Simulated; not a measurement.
# Co2N4C2, HSE06: a self-consistent calculation at fixed positions

Program: an electronic-structure code (development build), plane waves with its own PAW datasets. The cell is strained, with displaced atoms. It was generated, and needn't be a real material.

## Input

Lengths are in Å, energies in eV and positions fractional. Keys for the starting density, mixing and convergence are left out.

```yaml
crystal:
  lattice:
    - [1.545275, 2.736741, 0.008801]
    - [-1.582756, 2.75838, 0.009753]
    - [-0.002781, 0.031308, 9.195553]
  atoms:
    - { symbol: Co, position: [0.979172, 0.040378, 0.49602] }
    - { symbol: Co, position: [0.980214, 0.006414, 0.00034] }
    - { symbol: "N", position: [0.68992, 0.628815, 0.385761] }
    - { symbol: "N", position: [0.302475, 0.362159, 0.880175] }
    - { symbol: "N", position: [0.646413, 0.687698, 0.121624] }
    - { symbol: "N", position: [0.314981, 0.381487, 0.621417] }
    - { symbol: C, position: [0.643624, 0.692884, 0.250397] }
    - { symbol: C, position: [0.331277, 0.344848, 0.743506] }
kpoints:
  mp_grid: { grid: [5, 5, 1], shift: [0, 0, 0] }
magnetization:
  spin_polarized: false
scf:
  occupations: { method: fermi_dirac }
hamiltonian:
  pseudopotentials: { kind: paw }
  xc: hse06
basis:
  ecutwfc: 420
```

## Result

The hybrid ran on the mesh above. Its free energy and density were then corrected to a 7×7×2 mesh, by adding the change that a PBE run showed between the two meshes.

- Free energy: -12281.9246 eV per cell, -1535.2406 eV per atom (its zero depends on the PAW datasets)
- Valence electrons: 62
- k-points at the start of the run: 13
- Spin: not polarised

Electrons near each atom are the smooth valence density's integral over a sphere (radii in Å: Co 1.39, N 1.02, C 1.06). The spheres may overlap, only waves up to 11 Å⁻¹ are summed, and the values aren't ionic charges.

| Atom | Electrons |
|---|---|
| Co 1 | 16.85 |
| Co 2 | 16.69 |
| N 3 | 5.36 |
| N 4 | 5.32 |
| N 5 | 5.46 |
| N 6 | 5.60 |
| C 7 | 5.29 |
| C 8 | 5.50 |

Long-wave Fourier components of the smooth valence density, as the integral over the cell of the density times exp(-iG·r), in electrons:

| h k l | d, Å | Re | Im |
|---|---|---|---|
| 0 0 1 | 9.195 | -0.27 | -0.32 |
| 0 0 2 | 4.598 | 24.7 | 0.46 |
| 0 0 3 | 3.065 | 0.00 | -1.22 |
| 1 1 0 | 2.747 | 16.4 | -0.26 |
| 0 1 0 | 2.734 | 14.0 | -2.64 |
| 1 0 0 | 2.702 | 16.2 | 2.40 |
| 1 1 1 | 2.637 | -11.1 | 2.29 |
| 1 1 -1 | 2.627 | 10.1 | 2.40 |
| 0 1 1 | 2.624 | 10.9 | 1.33 |
| 0 1 -1 | 2.618 | -8.20 | 4.16 |
| 1 0 1 | 2.595 | 10.1 | -0.05 |
| 1 0 -1 | 2.591 | -10.6 | -0.85 |
| 1 1 2 | 2.365 | 23.4 | -0.30 |
| 0 1 2 | 2.354 | 23.2 | -3.17 |

This state isn't known to be the ground state. Spin polarisation was switched off, and a magnetic state may lie much lower.
